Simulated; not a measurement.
# Au4Tm2In2, a composed functional: a self-consistent calculation at fixed positions

Program: an electronic-structure code (development build), plane waves with its own PAW datasets. The cell is strained, with displaced atoms. It was generated, and needn't be a real material.

## Input

Lengths are in Å, energies in eV and positions fractional. Keys for the starting density, mixing and convergence are left out.

```yaml
crystal:
  lattice:
    - [-3.52716, 6.908784, 3.546089]
    - [3.469557, -0.019671, 3.52783]
    - [3.449992, 3.415861, -0.000106]
  atoms:
    - { symbol: Au, position: [0.101163, 0.318199, 0.227481] }
    - { symbol: Au, position: [0.643119, 0.916836, 0.163308] }
    - { symbol: Au, position: [0.356296, 0.194151, 0.700898] }
    - { symbol: Au, position: [0.864101, 0.779052, 0.658733] }
    - { symbol: Tm, position: [0.258397, 0.737592, 0.58049] }
    - { symbol: Tm, position: [0.734959, 0.289094, 0.501206] }
    - { symbol: In, position: [0.014869, 0.995164, 0.961833] }
    - { symbol: In, position: [0.461281, 0.364896, 0.124515] }
kpoints:
  mp_grid: { grid: [3, 4, 5], shift: [0.0, 0.0, 0.0] }
magnetization:
  spin_polarized: false
scf:
  occupations: { method: methfessel_paxton, width: 0.1334 }
  lower_state_search: "off"
hamiltonian:
  pseudopotentials: { kind: paw }
  xc: { exchange: { rpw86: 0.1, slater: 0.9 }, correlation: pbe }
basis:
  ecutwfc: 420
```

## Result

- Free energy: -87404.9909 eV per cell, -10925.6239 eV per atom (its zero depends on the PAW datasets)
- Energy extrapolated to zero smearing: -87404.9935 eV per cell
- Valence electrons: 148
- k-points at the start of the run: 31
- Spin: not polarised

Electrons near each atom are the smooth valence density's integral over a sphere (radii in Å: Au 1.40, Tm 1.40, In 1.40). The spheres may overlap, only waves up to 11 Å⁻¹ are summed, and the values aren't ionic charges.

| Atom | Electrons |
|---|---|
| Au 1 | 17.94 |
| Au 2 | 17.90 |
| Au 3 | 18.10 |
| Au 4 | 17.89 |
| Tm 5 | 21.08 |
| Tm 6 | 21.04 |
| In 7 | 11.56 |
| In 8 | 11.74 |

Long-wave Fourier components of the smooth valence density, as the integral over the cell of the density times exp(-iG·r), in electrons:

| h k l | d, Å | Re | Im |
|---|---|---|---|
| 1 0 0 | 8.092 | 1.01 | -1.23 |
| 0 1 0 | 4.243 | 11.7 | -11.8 |
| 0 1 1 | 4.174 | -6.60 | 3.47 |
| 1 0 1 | 4.144 | 9.97 | 1.32 |
| 2 0 0 | 4.046 | -22.8 | 1.59 |
| 1 -1 0 | 4.032 | 2.49 | -1.40 |
| 0 0 1 | 4.001 | -21.0 | 3.86 |
| 1 1 1 | 4.001 | -31.7 | 13.4 |
| 1 1 0 | 3.532 | 1.80 | 17.9 |
| 1 -1 -1 | 3.474 | -0.82 | 11.1 |
| 2 0 1 | 3.440 | 1.87 | -33.6 |
| 1 0 -1 | 3.207 | -9.12 | -5.35 |
| 2 -1 0 | 3.194 | 10.4 | 6.80 |
| 2 1 1 | 3.193 | -3.34 | -5.55 |

This state isn't known to be the ground state. Spin polarisation was switched off, and a magnetic state may lie much lower.
